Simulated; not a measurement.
# ZnCl2, a composed functional: a self-consistent calculation at fixed positions

Program: an electronic-structure code (development build), plane waves with its own PAW datasets. The cell is a known structure type with other elements put in, then strained and with its atoms displaced. It was generated, and needn't be a real material.

## Input

Lengths are in Å, energies in eV and positions fractional. Keys for the starting density, mixing and convergence are left out.

```yaml
crystal:
  lattice:
    - [3.666832, -0.016247, -0.029023]
    - [-1.847486, 3.254013, 0.031056]
    - [-1.881979, 1.118966, 5.697087]
  atoms:
    - { symbol: Zn, position: [0.952382, 0.040037, 0.936052] }
    - { symbol: Cl, position: [0.24877, 0.746156, 0.786957] }
    - { symbol: Cl, position: [0.753712, 0.252047, 0.252707] }
kpoints:
  mp_grid: { grid: [6, 6, 3], shift: [0.0, 0.0, 0.0] }
magnetization:
  spin_polarized: false
scf:
  occupations: { method: fermi_dirac }
  lower_state_search: "off"
hamiltonian:
  pseudopotentials: { kind: paw }
  xc: { exchange: { b88: 0.59, pbe: 0.41 }, correlation: lyp }
basis:
  ecutwfc: 420
```

## Result

- Free energy: -5493.3697 eV per cell, -1831.1232 eV per atom (its zero depends on the PAW datasets)
- Energy extrapolated to zero smearing: -5493.3697 eV per cell
- Valence electrons: 26
- k-points at the start of the run: 56
- Spin: not polarised

Electrons near each atom are the smooth valence density's integral over a sphere (radii in Å: Zn 1.40, Cl 1.28). The spheres may overlap, only waves up to 11 Å⁻¹ are summed, and the values aren't ionic charges.

| Atom | Electrons |
|---|---|
| Zn 1 | 11.19 |
| Cl 2 | 6.32 |
| Cl 3 | 6.15 |

Long-wave Fourier components of the smooth valence density, as its integral over the cell times exp(-iG·r), in electrons:

| h k l | d, Å | Re | Im |
|---|---|---|---|
| 0 0 1 | 5.676 | 10.9 | 3.72 |
| 0 1 0 | 3.182 | 8.19 | -2.15 |
| 1 -1 -1 | 3.160 | 7.69 | 1.17 |
| 1 0 0 | 3.122 | 8.24 | 2.52 |
| 0 1 1 | 3.043 | 1.21 | 2.11 |
| 1 0 -1 | 2.988 | 1.40 | -1.66 |
| 1 -1 0 | 2.981 | 0.11 | 4.48 |
| 0 0 2 | 2.838 | -0.41 | 7.43 |
| 1 -1 -2 | 2.583 | 12.7 | -0.72 |
| 0 1 -1 | 2.569 | 11.4 | -4.02 |
| 1 0 1 | 2.538 | 11.0 | 4.27 |
| 0 1 2 | 2.361 | 5.23 | 4.04 |
| 1 0 -2 | 2.335 | 5.24 | -3.74 |
| 1 -1 1 | 2.312 | 3.56 | 5.92 |

This state isn't known to be the ground state.
